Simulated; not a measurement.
# Se2Li2K2, PBE: a self-consistent calculation at fixed positions

Program: an electronic-structure code (development build), plane waves with its own PAW datasets. The cell is a known structure type with other elements put in, then strained and with its atoms displaced. It was generated, and needn't be a real material.

## Input

Lengths are in Å, energies in eV and positions fractional. Keys for the starting density, mixing and convergence are left out.

```yaml
crystal:
  lattice:
    - [4.658847, 0.155434, -0.032065]
    - [0.155434, 4.80408, 0.052307]
    - [-0.051135, 0.083416, 7.407835]
  atoms:
    - { symbol: Se, position: [0.300723, 0.280511, 0.228163] }
    - { symbol: Se, position: [0.784991, 0.702701, 0.808112] }
    - { symbol: Li, position: [0.829941, 0.261171, 0.021715] }
    - { symbol: Li, position: [0.248028, 0.742254, 0.974296] }
    - { symbol: K, position: [0.241157, 0.187004, 0.635031] }
    - { symbol: K, position: [0.717943, 0.726562, 0.342281] }
kpoints:
  mp_grid: { grid: [4, 4, 3], shift: [0.5, 0.5, 0.0] }
magnetization:
  spin_polarized: false
scf:
  occupations: { method: fermi_dirac }
  lower_state_search: "off"
hamiltonian:
  pseudopotentials: { kind: paw }
  xc: pbe
basis:
  ecutwfc: 420
```

## Result

- Free energy: -14429.8922 eV per cell, -2404.9820 eV per atom (its zero depends on the PAW datasets)
- Energy extrapolated to zero smearing: -14429.8922 eV per cell
- Valence electrons: 56
- k-points at the start of the run: 24
- Spin: not polarised

Electrons near each atom are the smooth valence density's integral over a sphere (radii in Å: Se 1.40, Li 1.40, K 1.40). The spheres may overlap, only waves up to 11 Å⁻¹ are summed, and the values aren't ionic charges.

| Atom | Electrons |
|---|---|
| Se 1 | 15.01 |
| Se 2 | 15.01 |
| Li 3 | 2.55 |
| Li 4 | 2.57 |
| K 5 | 7.84 |
| K 6 | 7.84 |

Long-wave Fourier components of the smooth valence density, as the integral over the cell of the density times exp(-iG·r), in electrons:

| h k l | d, Å | Re | Im |
|---|---|---|---|
| 0 0 1 | 7.406 | 3.14 | -1.50 |
| 0 1 0 | 4.795 | -5.35 | 0.10 |
| 1 0 0 | 4.651 | -1.15 | -0.05 |
| 0 1 1 | 4.068 | -18.3 | 4.61 |
| 0 1 -1 | 3.984 | 12.1 | 1.60 |
| 1 0 -1 | 3.965 | 15.4 | -4.45 |
| 1 0 1 | 3.913 | -11.5 | 11.0 |
| 0 0 2 | 3.703 | -20.5 | 4.59 |
| 1 1 0 | 3.454 | -29.2 | -0.41 |
| 1 -1 0 | 3.234 | 28.2 | -7.78 |
| 1 1 1 | 3.137 | 10.2 | 1.98 |
| 1 1 -1 | 3.124 | -2.38 | 2.12 |
| 1 -1 -1 | 2.992 | -9.79 | 2.26 |
| 0 1 2 | 2.964 | -15.8 | -3.04 |

This state isn't known to be the ground state.
